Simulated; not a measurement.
# CsF3Zn4, PBE: a self-consistent calculation at fixed positions

Program: an electronic-structure code (development build), plane waves with its own PAW datasets. The cell is a known structure type with other elements put in, then strained and with its atoms displaced. It was generated, and needn't be a real material.

## Input

Lengths are in Å, energies in eV and positions fractional. Keys for the starting density, mixing and convergence are left out.

```yaml
crystal:
  lattice:
    - [3.862636, -0.084544, 0.043786]
    - [-0.084544, 4.099878, 0.000802]
    - [0.110745, 0.002029, 9.943197]
  atoms:
    - { symbol: Cs, position: [0.995549, 0.015106, 0.494796] }
    - { symbol: F, position: [0.509243, 0.494986, 0.274684] }
    - { symbol: F, position: [0.483734, 0.483117, 0.718477] }
    - { symbol: F, position: [0.006873, 0.995452, 0.012344] }
    - { symbol: Zn, position: [0.995591, 0.498351, 0.161553] }
    - { symbol: Zn, position: [0.513626, 0.006385, 0.158343] }
    - { symbol: Zn, position: [0.010547, 0.511222, 0.846087] }
    - { symbol: Zn, position: [0.490159, 0.982058, 0.843786] }
kpoints:
  mp_grid: { grid: [5, 5, 2], shift: [0.0, 0.0, 0.0] }
magnetization:
  spin_polarized: false
scf:
  occupations: { method: fermi_dirac }
  lower_state_search: "off"
hamiltonian:
  pseudopotentials: { kind: paw }
  xc: pbe
basis:
  ecutwfc: 420
```

## Result

- Free energy: -21370.3881 eV per cell, -2671.2985 eV per atom (its zero depends on the PAW datasets)
- Energy extrapolated to zero smearing: -21370.3425 eV per cell
- Valence electrons: 78
- k-points at the start of the run: 26
- Spin: not polarised

Electrons near each atom are the smooth valence density's integral over a sphere (radii in Å: Cs 1.40, F 0.96, Zn 1.40). The spheres may overlap, only waves up to 11 Å⁻¹ are summed, and the values aren't ionic charges.

| Atom | Electrons |
|---|---|
| Cs 1 | 6.66 |
| F 2 | 6.65 |
| F 3 | 6.64 |
| F 4 | 6.63 |
| Zn 5 | 11.01 |
| Zn 6 | 10.99 |
| Zn 7 | 10.98 |
| Zn 8 | 10.97 |

Long-wave Fourier components of the smooth valence density, as its integral over the cell times exp(-iG·r), in electrons:

| h k l | d, Å | Re | Im |
|---|---|---|---|
| 0 0 1 | 9.941 | 21.8 | -1.21 |
| 0 0 2 | 4.971 | -16.5 | -0.61 |
| 0 1 0 | 4.097 | -1.39 | 0.17 |
| 1 0 0 | 3.859 | -1.57 | -0.54 |
| 0 1 1 | 3.789 | 2.44 | 1.05 |
| 0 1 -1 | 3.787 | 5.25 | 1.87 |
| 1 0 1 | 3.625 | 6.69 | -1.14 |
| 1 0 -1 | 3.571 | 1.26 | 0.35 |
| 0 0 3 | 3.314 | -26.9 | 0.36 |
| 0 1 2 | 3.163 | 17.3 | -0.32 |
| 0 1 -2 | 3.160 | 21.3 | 0.60 |
| 1 0 2 | 3.082 | 20.4 | 0.07 |
| 1 0 -2 | 3.016 | 17.1 | 0.07 |
| 1 -1 0 | 2.871 | -14.0 | 0.07 |

This state isn't known to be the ground state.
